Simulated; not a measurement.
# Cd3Ge2S8K2, a composed functional: a self-consistent calculation at fixed positions

Program: an electronic-structure code (development build), plane waves with its own PAW datasets. The cell is disordered. It was generated, and needn't be a real material.

## Input

Lengths are in Å, energies in eV and positions fractional. Keys for the starting density, mixing and convergence are left out.

```yaml
crystal:
  lattice:
    - [6.645892, 0.321374, 0.094011]
    - [-0.616482, 7.67857, -0.436062]
    - [-1.881894, -1.098662, 7.526097]
  atoms:
    - { symbol: Cd, position: [0.336385, 0.651598, 0.707471] }
    - { symbol: Cd, position: [0.854962, 0.030605, 0.325792] }
    - { symbol: Cd, position: [0.253806, 0.285934, 0.452103] }
    - { symbol: Ge, position: [0.536372, 0.267558, 0.209319] }
    - { symbol: Ge, position: [0.933395, 0.71084, 0.478709] }
    - { symbol: S, position: [0.480369, 0.950746, 0.987003] }
    - { symbol: S, position: [0.472336, 0.537641, 0.036779] }
    - { symbol: S, position: [0.485537, 0.115911, 0.725336] }
    - { symbol: S, position: [0.972491, 0.190626, 0.697895] }
    - { symbol: S, position: [0.130225, 0.214888, 0.03921] }
    - { symbol: S, position: [0.736399, 0.400033, 0.848293] }
    - { symbol: S, position: [0.928315, 0.430005, 0.21917] }
    - { symbol: S, position: [0.646151, 0.485311, 0.53258] }
    - { symbol: K, position: [0.368552, 0.843625, 0.340252] }
    - { symbol: K, position: [0.915605, 0.811333, 0.909182] }
kpoints:
  mp_grid: { grid: [3, 3, 3], shift: [0.5, 0.0, 0.0] }
magnetization:
  spin_polarized: false
scf:
  occupations: { method: fermi_dirac, width: 0.026 }
  lower_state_search: "off"
hamiltonian:
  pseudopotentials: { kind: paw }
  xc: { exchange: rpw86, correlation: lyp }
basis:
  ecutwfc: 420
```

## Result

- Free energy: -44000.9529 eV per cell, -2933.3969 eV per atom (its zero depends on the PAW datasets)
- Energy extrapolated to zero smearing: -44000.9415 eV per cell
- Valence electrons: 154
- k-points at the start of the run: 14
- Spin: not polarised

Electrons near each atom are the smooth valence density's integral over a sphere (radii in Å: Cd 1.40, Ge 1.40, S 1.32, K 1.40). The spheres may overlap, only waves up to 11 Å⁻¹ are summed, and the values aren't ionic charges.

| Atom | Electrons |
|---|---|
| Cd 1 | 18.61 |
| Cd 2 | 18.65 |
| Cd 3 | 18.63 |
| Ge 4 | 12.59 |
| Ge 5 | 12.57 |
| S 6 | 5.12 |
| S 7 | 5.10 |
| S 8 | 5.02 |
| S 9 | 5.03 |
| S 10 | 5.04 |
| S 11 | 4.96 |
| S 12 | 5.09 |
| S 13 | 5.15 |
| K 14 | 7.83 |
| K 15 | 7.82 |

Long-wave Fourier components of the smooth valence density, as its integral over the cell times exp(-iG·r), in electrons:

| h k l | d, Å | Re | Im |
|---|---|---|---|
| 0 1 0 | 7.575 | -1.26 | -9.46 |
| 0 0 1 | 7.484 | -26.3 | -12.4 |
| 1 0 0 | 6.452 | -3.58 | -6.63 |
| 0 1 -1 | 5.906 | 26.8 | 17.8 |
| 1 0 -1 | 5.606 | -26.6 | 16.5 |
| 1 -1 0 | 5.108 | 14.0 | 6.11 |
| 0 1 1 | 4.886 | -20.6 | -17.0 |
| 1 1 0 | 4.736 | 9.92 | 20.2 |
| 1 1 -1 | 4.674 | -4.85 | -19.1 |
| 1 0 1 | 4.389 | 3.03 | 4.55 |
| 1 -1 -1 | 4.354 | -5.58 | 5.24 |
| 1 -1 1 | 4.096 | -18.4 | -13.6 |
| 0 2 0 | 3.787 | -23.4 | -7.00 |
| 0 0 2 | 3.742 | -5.83 | 16.1 |

This state isn't known to be the ground state.
